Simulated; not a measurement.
# Hg2La2K2Se6, PBE with spin-orbit coupling: a self-consistent calculation at fixed positions

Program: an electronic-structure code (development build), plane waves with its own PAW datasets. The cell is a known structure type with other elements put in, then strained and with its atoms displaced. It was generated, and needn't be a real material.

## Input

Lengths are in Å, energies in eV and positions fractional. Keys for the starting density, mixing and convergence are left out.

```yaml
crystal:
  lattice:
    - [4.33665, -0.000109, 0.001931]
    - [2.16852, -7.751895, 0.001918]
    - [-0.005004, 0.001382, -11.260851]
  atoms:
    - { symbol: Hg, position: [0.462344, 0.087454, 0.741232] }
    - { symbol: Hg, position: [0.549461, 0.913686, 0.247676] }
    - { symbol: La, position: [0.997231, 0.99923, 0.995208] }
    - { symbol: La, position: [0.003137, 0.996231, 0.495175] }
    - { symbol: K, position: [0.727025, 0.522669, 0.748606] }
    - { symbol: K, position: [0.262835, 0.486964, 0.243595] }
    - { symbol: Se, position: [0.352676, 0.255286, 0.942974] }
    - { symbol: Se, position: [0.596174, 0.762521, 0.45443] }
    - { symbol: Se, position: [0.621813, 0.746067, 0.049112] }
    - { symbol: Se, position: [0.37228, 0.252823, 0.549577] }
    - { symbol: Se, position: [0.066965, 0.872119, 0.746953] }
    - { symbol: Se, position: [0.925496, 0.130974, 0.249344] }
kpoints:
  mp_grid: { grid: [4, 3, 2], shift: [0.0, 0.0, 0.5] }
magnetization:
  noncollinear: true
  spin_orbit: true
scf:
  occupations: { method: fermi_dirac }
hamiltonian:
  pseudopotentials: { kind: paw_fr }
  xc: pbe
basis:
  ecutwfc: 420
```

## Result

- Free energy: -76124.9921 eV per cell, -6343.7493 eV per atom (its zero depends on the PAW datasets)
- Energy extrapolated to zero smearing: -76124.9920 eV per cell
- Valence electrons: 176
- k-points at the start of the run: 12
- Spin: spinor wavefunctions, with every site's spin moment under 0.01 μB

Electrons near each atom are the smooth valence density's integral over a sphere (radii in Å: Hg 1.40, La 1.40, K 1.40, Se 1.40). The spheres may overlap, only waves up to 11 Å⁻¹ are summed, and the values aren't ionic charges.

| Atom | Electrons |
|---|---|
| Hg 1 | 18.69 |
| Hg 2 | 18.67 |
| La 3 | 8.19 |
| La 4 | 8.24 |
| K 5 | 7.79 |
| K 6 | 7.79 |
| Se 7 | 15.05 |
| Se 8 | 15.11 |
| Se 9 | 15.06 |
| Se 10 | 15.09 |
| Se 11 | 15.09 |
| Se 12 | 15.07 |

Long-wave Fourier components of the smooth valence density, as its integral over the cell times exp(-iG·r), in electrons:

| h k l | d, Å | Re | Im |
|---|---|---|---|
| 0 0 1 | 11.261 | -1.09 | 1.10 |
| 0 1 0 | 7.752 | 54.7 | 0.35 |
| 0 1 -1 | 6.386 | -16.4 | 0.70 |
| 0 1 1 | 6.385 | 11.1 | 0.06 |
| 0 0 2 | 5.630 | -15.5 | -2.30 |
| 0 1 -2 | 4.556 | -20.1 | 1.42 |
| 0 1 2 | 4.555 | -18.0 | 0.94 |
| 1 1 0 | 4.176 | -29.3 | -0.62 |
| 1 0 0 | 4.176 | -32.2 | -1.76 |
| 1 1 -1 | 3.917 | 15.3 | 0.56 |
| 1 0 -1 | 3.917 | -14.9 | 0.98 |
| 1 0 1 | 3.915 | 20.7 | 0.90 |
| 1 1 1 | 3.915 | -16.9 | -1.68 |
| 0 2 0 | 3.876 | -14.6 | 2.18 |

This state isn't known to be the ground state.
